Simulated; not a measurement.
# VO2Li, a composed functional: a self-consistent calculation at fixed positions

Program: an electronic-structure code (development build), plane waves with its own PAW datasets. The cell matches entry 1529719 of the Crystallography Open Database, at 1.000 times its volume per atom.

## Input

Lengths are in Å, energies in eV and positions fractional. Keys for the starting density, mixing and convergence are left out.

```yaml
crystal:
  lattice:
    - [1.41889248, 0.8192, 4.92531171]
    - [-1.41889248, 0.8192, 4.92531171]
    - [0.0, -1.6384, 4.92531171]
  atoms:
    - { symbol: V, position: [0.5, 0.5, 0.5], spin: 2.0 }
    - { symbol: O, position: [0.2418, 0.2418, 0.2418] }
    - { symbol: O, position: [0.7582, 0.7582, 0.7582] }
    - { symbol: Li, position: [0.0, 0.0, 0.0] }
kpoints:
  mp_grid: { grid: [7, 7, 7], shift: [0, 0, 0] }
magnetization:
  spin_polarized: true
scf:
  occupations: { method: fermi_dirac, width: 0.0172 }
hamiltonian:
  pseudopotentials: { kind: paw }
  xc: { exchange: pbe, correlation: pbe, exx: { coeff: 0.16 } }
basis:
  ecutwfc: 420
```

## Result

- Free energy: -4255.5255 eV per cell, -1063.8814 eV per atom (its zero depends on the PAW datasets)
- Energy extrapolated to zero smearing: -4255.5255 eV per cell
- Valence electrons: 28
- k-points at the start of the run: 44
- Spin: collinear
- Total spin moment of the cell: about 2.0 μB

Electrons near each atom are the smooth valence density's integral over a sphere (radii in Å: V 1.40, O 0.95, Li 1.40). The spheres may overlap, only waves up to 11 Å⁻¹ are summed, and the values aren't ionic charges. The spin moments are the program's own, from other spheres that don't overlap.

| Atom | Electrons | Spin moment, μB |
|---|---|---|
| V 1 | 13.26 | 1.49 |
| O 2 | 5.83 | 0.04 |
| O 3 | 5.83 | 0.04 |
| Li 4 | 3.34 | 0.00 |

Long-wave Fourier components of the smooth valence density, as its integral over the cell times exp(-iG·r), in electrons:

| h k l | d, Å | Re | Im |
|---|---|---|---|
| 1 1 1 | 4.925 | -9.97 | 0.00 |
| 2 2 2 | 2.463 | 1.44 | 0.00 |
| 0 0 1 | 2.424 | -4.89 | 0.00 |
| 0 1 0 | 2.424 | -4.89 | 0.00 |
| 1 0 0 | 2.424 | -4.89 | 0.00 |
| 1 0 1 | 2.332 | 1.04 | 0.00 |
| 1 1 0 | 2.332 | 1.04 | 0.00 |
| 0 1 1 | 2.332 | 1.04 | 0.00 |
| 2 1 1 | 2.046 | 13.6 | 0.00 |
| 1 1 2 | 2.046 | 13.6 | 0.00 |
| 1 2 1 | 2.046 | 13.6 | 0.00 |
| 2 1 2 | 1.890 | -2.53 | 0.00 |
| 2 2 1 | 1.890 | -2.53 | 0.00 |
| 1 2 2 | 1.890 | -2.53 | 0.00 |

This state isn't known to be the ground state.
